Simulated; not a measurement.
# Pb3Lu, a composed functional: a self-consistent calculation at fixed positions

Program: an electronic-structure code (development build), plane waves with its own PAW datasets. The cell is a known structure type with other elements put in, then strained and with its atoms displaced. It was generated, and needn't be a real material.

## Input

Lengths are in Å, energies in eV and positions fractional. Keys for the starting density, mixing and convergence are left out.

```yaml
crystal:
  lattice:
    - [4.895661, -0.017374, -0.001714]
    - [-0.017374, 4.811796, -0.049524]
    - [-0.001714, -0.049524, 4.804987]
  atoms:
    - { symbol: Pb, position: [0.964666, 0.568269, 0.464875] }
    - { symbol: Pb, position: [0.527196, 0.002317, 0.484849] }
    - { symbol: Pb, position: [0.545951, 0.492132, 0.94683] }
    - { symbol: Lu, position: [0.931651, 0.976226, 0.95486] }
kpoints:
  mp_grid: { grid: [2, 3, 3], shift: [0, 0, 0] }
magnetization:
  spin_polarized: false
scf:
  occupations: { method: fermi_dirac }
hamiltonian:
  pseudopotentials: { kind: paw }
  xc:
    exchange: pbe
    correlation: pbe
    exx: { coeff: 0.41, omega: 0.139 }
basis:
  ecutwfc: 420
```

## Result

The hybrid ran on the mesh above. Its free energy and density were then corrected to a 4×4×4 mesh, by adding the change that a PBE run showed between the two meshes.

- Free energy: -50469.4575 eV per cell, -12617.3644 eV per atom (its zero depends on the PAW datasets)
- Valence electrons: 67
- k-points at the start of the run: 10
- Spin: not polarised

Electrons near each atom are the smooth valence density's integral over a sphere (radii in Å: Pb 1.40, Lu 1.40). The spheres may overlap, only waves up to 11 Å⁻¹ are summed, and the values aren't ionic charges.

| Atom | Electrons |
|---|---|
| Pb 1 | 12.13 |
| Pb 2 | 12.11 |
| Pb 3 | 12.10 |
| Lu 4 | 22.76 |

Long-wave Fourier components of the smooth valence density, as its integral over the cell times exp(-iG·r), in electrons:

| h k l | d, Å | Re | Im |
|---|---|---|---|
| 1 0 0 | 4.896 | 8.72 | 16.1 |
| 0 1 0 | 4.811 | 11.0 | 6.91 |
| 0 0 1 | 4.804 | 9.12 | 6.01 |
| 1 -1 0 | 3.444 | 10.4 | -1.57 |
| 0 1 -1 | 3.435 | 8.28 | -4.25 |
| 1 0 -1 | 3.430 | 10.9 | 5.47 |
| 1 0 1 | 3.428 | 5.99 | 7.40 |
| 1 1 0 | 3.419 | 6.79 | 11.4 |
| 0 1 1 | 3.365 | 8.46 | 2.13 |
| 1 -1 1 | 2.818 | 32.3 | 13.7 |
| 1 1 -1 | 2.806 | 34.6 | -3.75 |
| 1 -1 -1 | 2.780 | 34.6 | -3.17 |
| 1 1 1 | 2.766 | 30.9 | 12.5 |
| 2 0 0 | 2.448 | 25.5 | 8.82 |

This state isn't known to be the ground state.
